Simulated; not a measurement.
# S, PBE: a self-consistent calculation at fixed positions

Program: an electronic-structure code (development build), plane waves with its own PAW datasets. The system is an isolated atom, molecule or cluster in a periodic box.

## Input

Lengths are in Å, energies in eV and positions fractional. Keys for the starting density, mixing and convergence are left out.

```yaml
crystal:
  lattice:
    - [8.252537, 0.0, 0.0]
    - [0.0, 9.695865, 0.0]
    - [0.0, 0.0, 8.663636]
  atoms:
    - { symbol: S, position: [0.732419, 0.602116, 0.619376] }
kpoints:
  mp_grid: { grid: [1, 1, 1], shift: [0.0, 0.0, 0.0] }
magnetization:
  spin_polarized: false
scf:
  occupations: { method: fermi_dirac }
  lower_state_search: "off"
hamiltonian:
  pseudopotentials: { kind: paw }
  xc: pbe
basis:
  ecutwfc: 420
```

## Result

- Free energy: -898.3488 eV per cell, -898.3488 eV per atom (its zero depends on the PAW datasets)
- Energy extrapolated to zero smearing: -898.1579 eV per cell
- Valence electrons: 6
- k-points at the start of the run: 1
- Spin: not polarised

Electrons near each atom are the smooth valence density's integral over a sphere (radii in Å: S 1.32). The spheres may overlap, only waves up to 11 Å⁻¹ are summed, and the values aren't ionic charges.

| Atom | Electrons |
|---|---|
| S 1 | 4.69 |

Long-wave Fourier components of the smooth valence density, as its integral over the cell times exp(-iG·r), in electrons:

| h k l | d, Å | Re | Im |
|---|---|---|---|
| 0 1 0 | 9.696 | -4.40 | 3.29 |
| 0 0 1 | 8.664 | -3.93 | 3.66 |
| 1 0 0 | 8.252 | -0.59 | 5.28 |
| 0 1 1 | 6.460 | 0.88 | -4.84 |
| 0 1 -1 | 6.460 | 4.89 | 0.53 |
| 1 1 0 | 6.284 | -2.47 | -4.20 |
| 1 -1 0 | 6.284 | 3.33 | -3.55 |
| 1 0 1 | 5.976 | -2.84 | -3.82 |
| 1 0 -1 | 5.976 | 3.61 | -3.11 |
| 1 1 1 | 5.087 | 4.19 | 1.25 |
| 1 1 -1 | 5.087 | -0.95 | 4.27 |
| 1 -1 1 | 5.087 | -0.01 | 4.37 |
| 1 -1 -1 | 5.087 | -4.36 | 0.30 |
| 0 2 0 | 4.848 | 1.20 | -4.06 |

This state isn't known to be the ground state.
